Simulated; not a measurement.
# Gd2H2Ge2Ti2, PBE: a self-consistent calculation at fixed positions

Program: an electronic-structure code (development build), plane waves with its own PAW datasets. The cell is a known structure type with other elements put in, at an estimated volume. It was generated, and needn't be a real material.

## Input

Lengths are in Å, energies in eV and positions fractional. Keys for the starting density, mixing and convergence are left out.

```yaml
crystal:
  lattice:
    - [4.11260342, 0.0, 0.0]
    - [0.0, 4.11260342, 0.0]
    - [0.0, 0.0, 7.87400682]
  atoms:
    - { symbol: Gd, position: [0.25, 0.25, 0.6709] }
    - { symbol: Gd, position: [0.75, 0.75, 0.3291] }
    - { symbol: H, position: [0.25, 0.75, 0.5] }
    - { symbol: H, position: [0.75, 0.25, 0.5] }
    - { symbol: Ge, position: [0.25, 0.25, 0.1643] }
    - { symbol: Ge, position: [0.75, 0.75, 0.8357] }
    - { symbol: Ti, position: [0.75, 0.25, 0.0] }
    - { symbol: Ti, position: [0.25, 0.75, 0.0] }
kpoints:
  mp_grid: { grid: [5, 5, 3], shift: [0.5, 0.5, 0.5] }
magnetization:
  spin_polarized: true
scf:
  occupations: { method: fermi_dirac }
hamiltonian:
  pseudopotentials: { kind: paw }
  xc: pbe
basis:
  ecutwfc: 420
```

## Result

- Free energy: -32289.6334 eV per cell, -4036.2042 eV per atom (its zero depends on the PAW datasets)
- Energy extrapolated to zero smearing: -32289.5240 eV per cell
- Valence electrons: 90
- k-points at the start of the run: 12
- Spin: collinear
- Total spin moment of the cell: about 14.2 μB

Electrons near each atom are the smooth valence density's integral over a sphere (radii in Å: Gd 1.40, H 0.66, Ge 1.40, Ti 1.40). The spheres may overlap, only waves up to 11 Å⁻¹ are summed, and the values aren't ionic charges. The spin moments are the program's own, from other spheres that don't overlap.

| Atom | Electrons | Spin moment, μB |
|---|---|---|
| Gd 1 | 15.66 | 6.82 |
| Gd 2 | 15.66 | 6.82 |
| H 3 | 0.63 | -0.01 |
| H 4 | 0.63 | -0.01 |
| Ge 5 | 13.45 | -0.02 |
| Ge 6 | 13.45 | -0.02 |
| Ti 7 | 11.31 | 0.03 |
| Ti 8 | 11.31 | 0.03 |

Long-wave Fourier components of the smooth valence density, as its integral over the cell times exp(-iG·r), in electrons:

| h k l | d, Å | Re | Im |
|---|---|---|---|
| 0 0 1 | 7.874 | 18.2 | 0.00 |
| 0 0 2 | 3.937 | -5.05 | 0.00 |
| 0 1 1 | 3.645 | 2.70 | 0.00 |
| 0 1 -1 | 3.645 | -2.70 | 0.00 |
| 1 0 1 | 3.645 | 2.70 | 0.00 |
| 1 0 -1 | 3.645 | -2.70 | 0.00 |
| 1 1 0 | 2.908 | -23.6 | 0.00 |
| 1 -1 0 | 2.908 | 23.6 | 0.00 |
| 0 1 2 | 2.844 | -33.2 | 0.00 |
| 0 1 -2 | 2.844 | 33.2 | 0.00 |
| 1 0 2 | 2.844 | -33.2 | 0.00 |
| 1 0 -2 | 2.844 | 33.2 | 0.00 |
| 1 1 1 | 2.728 | 11.8 | 0.00 |
| 1 1 -1 | 2.728 | 11.8 | 0.00 |

This state isn't known to be the ground state.
